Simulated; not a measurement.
# ErN, a composed functional +U: a self-consistent calculation at fixed positions

Program: an electronic-structure code (development build), plane waves with its own PAW datasets. The cell is a known structure type with other elements put in, then strained and with its atoms displaced. It was generated, and needn't be a real material.

## Input

Lengths are in Å, energies in eV and positions fractional. Keys for the starting density, mixing and convergence are left out.

```yaml
crystal:
  lattice:
    - [-0.01157, 2.522823, 2.505071]
    - [2.516188, -4.6e-05, 2.493546]
    - [2.507863, 2.502974, 0.00828]
  atoms:
    - { symbol: Er, position: [0.972557, 0.033381, 0.012807] }
    - { symbol: "N", position: [0.459029, 0.525389, 0.495653] }
kpoints:
  mp_grid: { grid: [6, 6, 6], shift: [0.0, 0.5, 0.5] }
magnetization:
  spin_polarized: false
scf:
  occupations: { method: fermi_dirac, width: 0.0431 }
hamiltonian:
  pseudopotentials: { kind: paw }
  xc: { exchange: { pbe: 0.9, b88: 0.1 }, correlation: lda }
  hubbard:
    projectors: all-electron-ortho-atomic
    sites: [{ species: Er, l: f, u: 3.61, j: 0.98 }]
basis:
  ecutwfc: 420
```

## Result

- Free energy: -12559.4069 eV per cell, -6279.7035 eV per atom (its zero depends on the PAW datasets)
- Energy extrapolated to zero smearing: -12559.3522 eV per cell
- Valence electrons: 27
- k-points at the start of the run: 108
- Spin: not polarised

Electrons near each atom are the smooth valence density's integral over a sphere (radii in Å: Er 1.40, N 1.02). The spheres may overlap, only waves up to 11 Å⁻¹ are summed, and the values aren't ionic charges.

| Atom | Electrons |
|---|---|
| Er 1 | 20.02 |
| N 2 | 4.77 |

Eigenvalues of the Hubbard occupation matrices (for one spin):

- Er 1 4f: 0.56 0.56 0.62 0.99 1.00 1.00 1.00

Long-wave Fourier components of the smooth valence density, as its integral over the cell times exp(-iG·r), in electrons:

| h k l | d, Å | Re | Im |
|---|---|---|---|
| 1 0 0 | 2.913 | 10.7 | 1.57 |
| 1 1 1 | 2.895 | 10.7 | -2.10 |
| 0 1 0 | 2.895 | 10.5 | -2.41 |
| 0 0 1 | 2.883 | 10.7 | -1.24 |
| 0 1 1 | 2.518 | 15.2 | -4.05 |
| 1 0 1 | 2.513 | 15.6 | 2.03 |
| 1 1 0 | 2.495 | 15.6 | -0.17 |
| 1 -1 0 | 1.786 | 9.64 | 3.94 |
| 2 1 1 | 1.778 | 10.2 | 1.07 |
| 1 0 -1 | 1.773 | 9.99 | 2.55 |
| 1 1 2 | 1.772 | 10.1 | -1.48 |
| 1 2 1 | 1.771 | 9.82 | -2.86 |
| 0 1 -1 | 1.764 | 10.1 | -1.41 |
| 1 -1 -1 | 1.522 | 5.16 | 2.67 |

This state isn't known to be the ground state.
